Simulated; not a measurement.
# O8Ta2Ga2, a composed functional: a self-consistent calculation at fixed positions

Program: an electronic-structure code (development build), plane waves with its own PAW datasets. The cell is a known structure type with other elements put in, at an estimated volume. It was generated, and needn't be a real material.

## Input

Lengths are in Å, energies in eV and positions fractional. Keys for the starting density, mixing and convergence are left out.

```yaml
crystal:
  lattice:
    - [4.656411, 0.0, 0.0]
    - [0.0, 5.567285, 0.0]
    - [-0.123644, 0.0, 4.970004]
  atoms:
    - { symbol: O, position: [0.23977, 0.11908, 0.59863] }
    - { symbol: O, position: [0.76023, 0.11908, 0.90137] }
    - { symbol: O, position: [0.76023, 0.88092, 0.40137] }
    - { symbol: O, position: [0.23977, 0.88092, 0.09863] }
    - { symbol: O, position: [0.28482, 0.39701, 0.06319] }
    - { symbol: O, position: [0.71518, 0.39701, 0.43681] }
    - { symbol: O, position: [0.71518, 0.60299, 0.93681] }
    - { symbol: O, position: [0.28482, 0.60299, 0.56319] }
    - { symbol: Ta, position: [0.5, 0.67397, 0.25] }
    - { symbol: Ta, position: [0.5, 0.32603, 0.75] }
    - { symbol: Ga, position: [0.0, 0.17845, 0.25] }
    - { symbol: Ga, position: [0.0, 0.82155, 0.75] }
kpoints:
  mp_grid: { grid: [4, 3, 4], shift: [0.0, 0.5, 0.5] }
magnetization:
  spin_polarized: false
scf:
  occupations: { method: fermi_dirac }
  lower_state_search: "off"
hamiltonian:
  pseudopotentials: { kind: paw }
  xc: { exchange: { rpw86: 0.61, slater: 0.39 }, correlation: pbesol }
basis:
  ecutwfc: 420
```

## Result

- Free energy: -31772.5605 eV per cell, -2647.7134 eV per atom (its zero depends on the PAW datasets)
- Energy extrapolated to zero smearing: -31772.5605 eV per cell
- Valence electrons: 100
- k-points at the start of the run: 16
- Spin: not polarised

Electrons near each atom are the smooth valence density's integral over a sphere (radii in Å: O 0.95, Ta 1.40, Ga 1.40). The spheres may overlap, only waves up to 11 Å⁻¹ are summed, and the values aren't ionic charges.

| Atom | Electrons |
|---|---|
| O 1 | 5.80 |
| O 2 | 5.80 |
| O 3 | 5.80 |
| O 4 | 5.80 |
| O 5 | 5.84 |
| O 6 | 5.84 |
| O 7 | 5.84 |
| O 8 | 5.84 |
| Ta 9 | 12.61 |
| Ta 10 | 12.61 |
| Ga 11 | 12.24 |
| Ga 12 | 12.24 |

Long-wave Fourier components of the smooth valence density, as its integral over the cell times exp(-iG·r), in electrons:

| h k l | d, Å | Re | Im |
|---|---|---|---|
| 0 1 0 | 5.567 | -1.00 | 0.00 |
| 1 0 0 | 4.655 | -0.39 | 0.00 |
| 0 1 1 | 3.708 | -0.46 | 0.00 |
| 0 1 -1 | 3.708 | 0.46 | 0.00 |
| 1 1 0 | 3.571 | 19.7 | 0.00 |
| 1 -1 0 | 3.571 | 19.7 | 0.00 |
| 1 1 -1 | 2.927 | 25.8 | 0.00 |
| 1 -1 -1 | 2.927 | -25.8 | 0.00 |
| 1 1 1 | 2.874 | -25.1 | 0.00 |
| 1 -1 1 | 2.874 | 25.1 | 0.00 |
| 0 2 0 | 2.784 | -11.6 | 0.00 |
| 0 0 2 | 2.485 | -10.3 | 0.00 |
| 0 2 1 | 2.429 | -6.08 | 0.00 |
| 0 2 -1 | 2.429 | 6.08 | 0.00 |

This state isn't known to be the ground state.
